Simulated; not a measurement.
# ReBr6K2, a composed functional: a self-consistent calculation at fixed positions

Program: an electronic-structure code (development build), plane waves with its own PAW datasets. The cell is a slab in vacuum. It was generated, and needn't be a real material.

## Input

Lengths are in Å, energies in eV and positions fractional. Keys for the starting density, mixing and convergence are left out.

```yaml
crystal:
  lattice:
    - [7.291816, 0.0, 0.0]
    - [3.735119, -6.504714, 0.0]
    - [0.0, 0.0, 16.044595]
  atoms:
    - { symbol: Re, position: [0.169065, 0.171058, 0.189824] }
    - { symbol: Br, position: [0.328029, 0.324589, 0.101211] }
    - { symbol: Br, position: [0.463489, 0.0322, 0.276591] }
    - { symbol: Br, position: [0.999826, 0.012734, 0.288323] }
    - { symbol: Br, position: [0.834735, 0.3321, 0.100507] }
    - { symbol: Br, position: [0.988846, 0.507331, 0.280878] }
    - { symbol: Br, position: [0.32954, 0.849936, 0.100673] }
    - { symbol: K, position: [0.480557, 0.510095, 0.290396] }
    - { symbol: K, position: [0.862151, 0.822282, 0.095289] }
kpoints:
  mp_grid: { grid: [3, 3, 1], shift: [0.0, 0.0, 0.0] }
magnetization:
  spin_polarized: false
scf:
  occupations: { method: fermi_dirac }
  lower_state_search: "off"
hamiltonian:
  pseudopotentials: { kind: paw }
  xc:
    exchange: { pbe: { weight: 1.0, kappa: 1.275, mu: 0.2395 } }
    correlation: pbesol
basis:
  ecutwfc: 420
```

## Result

- Free energy: -30865.8376 eV per cell, -3429.5375 eV per atom (its zero depends on the PAW datasets)
- Energy extrapolated to zero smearing: -30865.6665 eV per cell
- Valence electrons: 75
- k-points at the start of the run: 5
- Spin: not polarised

Electrons near each atom are the smooth valence density's integral over a sphere (radii in Å: Re 1.40, Br 1.40, K 1.40). The spheres may overlap, only waves up to 11 Å⁻¹ are summed, and the values aren't ionic charges.

| Atom | Electrons |
|---|---|
| Re 1 | 13.54 |
| Br 2 | 6.15 |
| Br 3 | 6.23 |
| Br 4 | 6.09 |
| Br 5 | 6.11 |
| Br 6 | 6.09 |
| Br 7 | 6.11 |
| K 8 | 7.77 |
| K 9 | 7.78 |

Long-wave Fourier components of the smooth valence density, as the integral over the cell of the density times exp(-iG·r), in electrons:

| h k l | d, Å | Re | Im |
|---|---|---|---|
| 0 0 1 | 16.045 | 22.8 | -59.0 |
| 0 0 2 | 8.022 | -25.6 | -23.4 |
| 0 1 0 | 6.505 | 5.56 | -11.1 |
| 1 1 0 | 6.398 | -6.16 | -9.91 |
| 1 0 0 | 6.324 | 7.19 | -12.5 |
| 0 1 1 | 6.028 | -6.75 | -7.37 |
| 0 1 -1 | 6.028 | 14.4 | 1.57 |
| 1 1 1 | 5.943 | -13.8 | 2.54 |
| 1 1 -1 | 5.943 | 5.11 | -7.97 |
| 1 0 1 | 5.883 | -7.35 | -8.69 |
| 1 0 -1 | 5.883 | 16.0 | 2.36 |
| 0 0 3 | 5.348 | -3.77 | 1.32 |
| 0 1 2 | 5.053 | -7.66 | 2.84 |
| 0 1 -2 | 5.053 | 3.72 | 15.0 |

This state isn't known to be the ground state.
